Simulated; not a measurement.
# Au, a composed functional: a self-consistent calculation at fixed positions

Program: an electronic-structure code (development build), plane waves with its own PAW datasets. The system is an isolated atom, molecule or cluster in a periodic box.

## Input

Lengths are in Å, energies in eV and positions fractional. Keys for the starting density, mixing and convergence are left out.

```yaml
crystal:
  lattice:
    - [9.1956, 0.0, 0.0]
    - [0.0, 10.67511, 0.0]
    - [0.0, 0.0, 8.532696]
  atoms:
    - { symbol: Au, position: [0.120861, 0.443145, 0.169204] }
kpoints:
  mp_grid: { grid: [1, 1, 1], shift: [0.0, 0.0, 0.0] }
magnetization:
  spin_polarized: false
scf:
  occupations: { method: fermi_dirac }
  lower_state_search: "off"
hamiltonian:
  pseudopotentials: { kind: paw }
  xc: { exchange: rpw86, correlation: pbe }
basis:
  ecutwfc: 420
```

## Result

- Free energy: -13226.2481 eV per cell, -13226.2481 eV per atom (its zero depends on the PAW datasets)
- Energy extrapolated to zero smearing: -13226.1785 eV per cell
- Valence electrons: 19
- k-points at the start of the run: 1
- Spin: not polarised

Electrons near each atom are the smooth valence density's integral over a sphere (radii in Å: Au 1.40). The spheres may overlap, only waves up to 11 Å⁻¹ are summed, and the values aren't ionic charges.

| Atom | Electrons |
|---|---|
| Au 1 | 17.52 |

Long-wave Fourier components of the smooth valence density, as its integral over the cell times exp(-iG·r), in electrons:

| h k l | d, Å | Re | Im |
|---|---|---|---|
| 0 1 0 | 10.675 | -17.0 | -6.36 |
| 1 0 0 | 9.196 | 13.0 | -12.4 |
| 0 0 1 | 8.533 | 8.64 | -15.5 |
| 1 1 0 | 6.967 | -15.8 | 6.74 |
| 1 -1 0 | 6.967 | -7.55 | 15.5 |
| 0 1 1 | 6.665 | -13.0 | 11.1 |
| 0 1 -1 | 6.665 | -2.56 | -16.9 |
| 1 0 1 | 6.255 | -4.19 | -16.3 |
| 1 0 -1 | 6.255 | 16.0 | 5.03 |
| 1 1 1 | 5.397 | -1.70 | 16.1 |
| 1 1 -1 | 5.397 | -12.8 | -9.92 |
| 1 -1 1 | 5.397 | 9.24 | 13.3 |
| 1 -1 -1 | 5.397 | -16.1 | 0.86 |
| 0 2 0 | 5.338 | 12.2 | 10.6 |

This state isn't known to be the ground state.
